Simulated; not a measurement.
# ReZr, HSE06: a self-consistent calculation at fixed positions

Program: an electronic-structure code (development build), plane waves with its own PAW datasets. The cell is a known structure type with other elements put in, then strained and with its atoms displaced. It was generated, and needn't be a real material.

## Input

Lengths are in Å, energies in eV and positions fractional. Keys for the starting density, mixing and convergence are left out.

```yaml
crystal:
  lattice:
    - [3.061628, 0.0321, 0.060639]
    - [0.0321, 3.167955, 0.017042]
    - [0.060639, 0.017042, 3.26679]
  atoms:
    - { symbol: Re, position: [0.057767, 0.010325, 0.977879] }
    - { symbol: Zr, position: [0.539538, 0.502121, 0.523406] }
kpoints:
  mp_grid: { grid: [4, 4, 4], shift: [0, 0, 0] }
magnetization:
  spin_polarized: false
scf:
  occupations: { method: fermi_dirac }
hamiltonian:
  pseudopotentials: { kind: paw }
  xc: hse06
basis:
  ecutwfc: 420
```

## Result

The hybrid ran on the mesh above. Its free energy and density were then corrected to a 6×6×6 mesh, by adding the change that a PBE run showed between the two meshes.

- Free energy: -15055.1446 eV per cell, -7527.5723 eV per atom (its zero depends on the PAW datasets)
- Valence electrons: 27
- k-points at the start of the run: 36
- Spin: not polarised

Electrons near each atom are the smooth valence density's integral over a sphere (radii in Å: Re 1.40, Zr 1.40). The spheres may overlap, only waves up to 11 Å⁻¹ are summed, and the values aren't ionic charges.

| Atom | Electrons |
|---|---|
| Re 1 | 14.02 |
| Zr 2 | 10.64 |

Long-wave Fourier components of the smooth valence density, as its integral over the cell times exp(-iG·r), in electrons:

| h k l | d, Å | Re | Im |
|---|---|---|---|
| 0 0 1 | 3.265 | 2.44 | 2.25 |
| 0 1 0 | 3.167 | 2.39 | -0.49 |
| 1 0 0 | 3.059 | 1.99 | -1.52 |
| 0 1 1 | 2.285 | 9.66 | -0.21 |
| 1 0 1 | 2.276 | 9.27 | -2.80 |
| 0 1 -1 | 2.262 | 9.37 | -0.62 |
| 1 1 0 | 2.223 | 8.69 | -3.28 |
| 1 0 -1 | 2.191 | 8.35 | -2.94 |
| 1 -1 0 | 2.179 | 8.62 | -2.41 |
| 1 1 1 | 1.868 | 1.25 | -0.04 |
| 1 -1 1 | 1.829 | 1.28 | 0.36 |
| 1 1 -1 | 1.809 | 0.57 | -1.63 |
| 1 -1 -1 | 1.795 | 0.78 | -1.27 |
| 0 0 2 | 1.632 | 4.47 | 0.22 |

This state isn't known to be the ground state.
